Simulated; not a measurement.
# N4B2Li6, PBE: a self-consistent calculation at fixed positions

Program: an electronic-structure code (development build), plane waves with its own PAW datasets. The cell is a slab in vacuum. It was generated, and needn't be a real material.

## Input

Lengths are in Å, energies in eV and positions fractional. Keys for the starting density, mixing and convergence are left out.

```yaml
crystal:
  lattice:
    - [4.66686, 0.0, 0.0]
    - [-0.052772, -4.75795, 0.0]
    - [0.0, 0.0, 15.008346]
  atoms:
    - { symbol: "N", position: [0.2071, 0.228386, 0.31376] }
    - { symbol: "N", position: [0.721003, 0.291107, 0.132159] }
    - { symbol: "N", position: [0.814191, 0.807601, 0.308729] }
    - { symbol: "N", position: [0.300926, 0.707889, 0.129908] }
    - { symbol: B, position: [0.993443, 0.995449, 0.315327] }
    - { symbol: B, position: [0.505174, 0.526667, 0.134142] }
    - { symbol: Li, position: [0.992659, 0.018467, 0.130646] }
    - { symbol: Li, position: [0.514068, 0.516296, 0.31699] }
    - { symbol: Li, position: [0.502556, 0.00603, 0.037434] }
    - { symbol: Li, position: [0.514443, 0.015597, 0.221875] }
    - { symbol: Li, position: [0.001882, 0.489621, 0.046895] }
    - { symbol: Li, position: [0.005174, 0.506547, 0.22138] }
kpoints:
  mp_grid: { grid: [4, 4, 1], shift: [0.0, 0.0, 0.0] }
magnetization:
  spin_polarized: false
scf:
  occupations: { method: fermi_dirac }
  lower_state_search: "off"
hamiltonian:
  pseudopotentials: { kind: paw }
  xc: pbe
basis:
  ecutwfc: 420
```

## Result

- Free energy: -3080.6464 eV per cell, -256.7205 eV per atom (its zero depends on the PAW datasets)
- Energy extrapolated to zero smearing: -3080.5718 eV per cell
- Valence electrons: 44
- k-points at the start of the run: 10
- Spin: not polarised

Electrons near each atom are the smooth valence density's integral over a sphere (radii in Å: N 1.02, B 1.15, Li 1.40). The spheres may overlap, only waves up to 11 Å⁻¹ are summed, and the values aren't ionic charges.

| Atom | Electrons |
|---|---|
| N 1 | 4.80 |
| N 2 | 4.94 |
| N 3 | 5.18 |
| N 4 | 5.14 |
| B 5 | 4.40 |
| B 6 | 4.05 |
| Li 7 | 3.29 |
| Li 8 | 3.04 |
| Li 9 | 2.64 |
| Li 10 | 3.07 |
| Li 11 | 2.84 |
| Li 12 | 3.16 |

Long-wave Fourier components of the smooth valence density, as its integral over the cell times exp(-iG·r), in electrons:

| h k l | d, Å | Re | Im |
|---|---|---|---|
| 0 0 1 | 15.008 | 11.0 | -33.4 |
| 0 0 2 | 7.504 | -12.2 | -8.73 |
| 0 0 3 | 5.003 | 2.55 | -2.59 |
| 0 1 0 | 4.758 | -0.08 | -0.30 |
| 1 0 0 | 4.667 | 0.83 | 0.60 |
| 0 1 1 | 4.535 | -2.15 | -0.28 |
| 0 1 -1 | 4.535 | -1.92 | 0.09 |
| 1 0 1 | 4.456 | -1.71 | -0.90 |
| 1 0 -1 | 4.456 | -2.82 | 1.53 |
| 0 1 2 | 4.018 | -1.03 | 3.02 |
| 0 1 -2 | 4.018 | -1.00 | -3.39 |
| 1 0 2 | 3.963 | -1.32 | 2.66 |
| 1 0 -2 | 3.963 | -2.20 | -3.60 |
| 0 0 4 | 3.752 | -6.78 | -10.9 |

This state isn't known to be the ground state.
